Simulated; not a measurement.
# ZnTb, a composed functional: a self-consistent calculation at fixed positions

Program: an electronic-structure code (development build), plane waves with its own PAW datasets. The cell matches entry 1540130 of the Crystallography Open Database, at 0.964 times its volume per atom.

## Input

Lengths are in Å, energies in eV and positions fractional. Keys for the starting density, mixing and convergence are left out.

```yaml
crystal:
  lattice:
    - [3.53200953, 0.0, 0.0]
    - [0.0, 3.53200953, 0.0]
    - [0.0, 0.0, 3.53200953]
  atoms:
    - { symbol: Zn, position: [0.5, 0.5, 0.5], spin: 0.0 }
    - { symbol: Tb, position: [0.0, 0.0, 0.0], spin: 6.0 }
kpoints:
  mp_grid: { grid: [3, 3, 3], shift: [0, 0, 0] }
magnetization:
  spin_polarized: true
scf:
  occupations: { method: fermi_dirac }
hamiltonian:
  pseudopotentials: { kind: paw }
  xc:
    exchange: pbe
    correlation: pbe
    exx: { coeff: 0.239, omega: 0.249 }
basis:
  ecutwfc: 420
```

## Result

The hybrid ran on the mesh above. Its free energy and density were then corrected to a 5×5×5 mesh, by adding the change that a PBE run showed between the two meshes.

- Free energy: -13265.0852 eV per cell, -6632.5426 eV per atom (its zero depends on the PAW datasets)
- Valence electrons: 31
- k-points at the start of the run: 4
- Spin: collinear
- Total spin moment of the cell: about 6.6 μB

Electrons near each atom are the smooth valence density's integral over a sphere (radii in Å: Zn 1.40, Tb 1.40). The spheres may overlap, only waves up to 11 Å⁻¹ are summed, and the values aren't ionic charges. The spin moments are the program's own, from other spheres that don't overlap.

| Atom | Electrons | Spin moment, μB |
|---|---|---|
| Zn 1 | 11.35 | 0.03 |
| Tb 2 | 16.77 | 6.19 |

Long-wave Fourier components of the smooth valence density, as its integral over the cell times exp(-iG·r), in electrons:

| h k l | d, Å | Re | Im |
|---|---|---|---|
| 0 0 1 | 3.532 | 3.61 | 0.00 |
| 0 1 0 | 3.532 | 3.61 | 0.00 |
| 1 0 0 | 3.532 | 3.61 | 0.00 |
| 0 1 1 | 2.498 | 17.3 | 0.00 |
| 0 1 -1 | 2.498 | 17.3 | 0.00 |
| 1 0 1 | 2.498 | 17.3 | 0.00 |
| 1 0 -1 | 2.498 | 17.3 | 0.00 |
| 1 1 0 | 2.498 | 17.3 | 0.00 |
| 1 -1 0 | 2.498 | 17.3 | 0.00 |
| 1 1 1 | 2.039 | 1.43 | 0.00 |
| 1 1 -1 | 2.039 | 1.43 | 0.00 |
| 1 -1 1 | 2.039 | 1.43 | 0.00 |
| 1 -1 -1 | 2.039 | 1.43 | 0.00 |
| 0 0 2 | 1.766 | 12.0 | 0.00 |

This state isn't known to be the ground state. An open f shell has many self-consistent states, and a run often ends in a higher one.
